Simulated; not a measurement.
# Si6Se6Zr6, PBE: a self-consistent calculation at fixed positions

Program: an electronic-structure code (development build), plane waves with its own PAW datasets. The cell is a slab in vacuum. It was generated, and needn't be a real material.

## Input

Lengths are in Å, energies in eV and positions fractional. Keys for the starting density, mixing and convergence are left out.

```yaml
crystal:
  lattice:
    - [3.443617, 0.0, 0.0]
    - [-0.05239, 8.156484, 0.0]
    - [0.0, 0.0, 21.27102]
  atoms:
    - { symbol: Si, position: [0.010775, 0.012637, 0.121855] }
    - { symbol: Si, position: [0.970956, 0.00751, 0.300181] }
    - { symbol: Si, position: [0.94336, 0.024817, 0.462447] }
    - { symbol: Si, position: [0.487017, 0.002626, 0.037479] }
    - { symbol: Si, position: [0.494657, 0.999509, 0.209083] }
    - { symbol: Si, position: [0.430756, 0.025423, 0.384186] }
    - { symbol: Se, position: [0.003913, 0.637743, 0.037677] }
    - { symbol: Se, position: [0.940072, 0.627047, 0.210315] }
    - { symbol: Se, position: [0.951719, 0.618144, 0.3756] }
    - { symbol: Se, position: [0.464864, 0.367766, 0.127264] }
    - { symbol: Se, position: [0.472898, 0.404032, 0.29063] }
    - { symbol: Se, position: [0.481363, 0.409828, 0.462378] }
    - { symbol: Zr, position: [0.961139, 0.269061, 0.049227] }
    - { symbol: Zr, position: [0.927564, 0.283059, 0.201034] }
    - { symbol: Zr, position: [0.969581, 0.269057, 0.36862] }
    - { symbol: Zr, position: [0.486877, 0.746634, 0.128818] }
    - { symbol: Zr, position: [0.509027, 0.751195, 0.286352] }
    - { symbol: Zr, position: [0.440548, 0.77148, 0.457598] }
kpoints:
  mp_grid: { grid: [5, 3, 1], shift: [0.5, 0.0, 0.0] }
magnetization:
  spin_polarized: false
scf:
  occupations: { method: fermi_dirac }
  lower_state_search: "off"
hamiltonian:
  pseudopotentials: { kind: paw }
  xc: pbe
basis:
  ecutwfc: 420
```

## Result

- Free energy: -61742.0826 eV per cell, -3430.1157 eV per atom (its zero depends on the PAW datasets)
- Energy extrapolated to zero smearing: -61741.9564 eV per cell
- Valence electrons: 192
- k-points at the start of the run: 8
- Spin: not polarised

Electrons near each atom are the smooth valence density's integral over a sphere (radii in Å: Si 1.40, Se 1.40, Zr 1.40). The spheres may overlap, only waves up to 11 Å⁻¹ are summed, and the values aren't ionic charges.

| Atom | Electrons |
|---|---|
| Si 1 | 3.71 |
| Si 2 | 3.67 |
| Si 3 | 3.42 |
| Si 4 | 3.27 |
| Si 5 | 3.63 |
| Si 6 | 3.87 |
| Se 7 | 15.00 |
| Se 8 | 15.50 |
| Se 9 | 15.21 |
| Se 10 | 15.62 |
| Se 11 | 15.34 |
| Se 12 | 14.93 |
| Zr 13 | 10.23 |
| Zr 14 | 10.41 |
| Zr 15 | 10.30 |
| Zr 16 | 10.25 |
| Zr 17 | 10.37 |
| Zr 18 | 10.08 |

Long-wave Fourier components of the smooth valence density, as the integral over the cell of the density times exp(-iG·r), in electrons:

| h k l | d, Å | Re | Im |
|---|---|---|---|
| 0 0 1 | 21.271 | 0.28 | -122 |
| 0 0 2 | 10.636 | -0.79 | -1.84 |
| 0 1 0 | 8.156 | -49.8 | 3.44 |
| 0 1 1 | 7.616 | 2.77 | 31.5 |
| 0 1 -1 | 7.616 | 0.14 | -34.2 |
| 0 0 3 | 7.090 | -2.67 | -38.1 |
| 0 1 2 | 6.472 | -0.71 | -0.64 |
| 0 1 -2 | 6.472 | 6.42 | 2.01 |
| 0 1 3 | 5.351 | -2.76 | 10.4 |
| 0 1 -3 | 5.351 | 2.52 | -4.45 |
| 0 0 4 | 5.318 | 1.05 | 1.12 |
| 0 1 4 | 4.455 | -5.68 | 7.02 |
| 0 1 -4 | 4.455 | 0.22 | 8.32 |
| 0 0 5 | 4.254 | -0.72 | -22.1 |

This state isn't known to be the ground state.
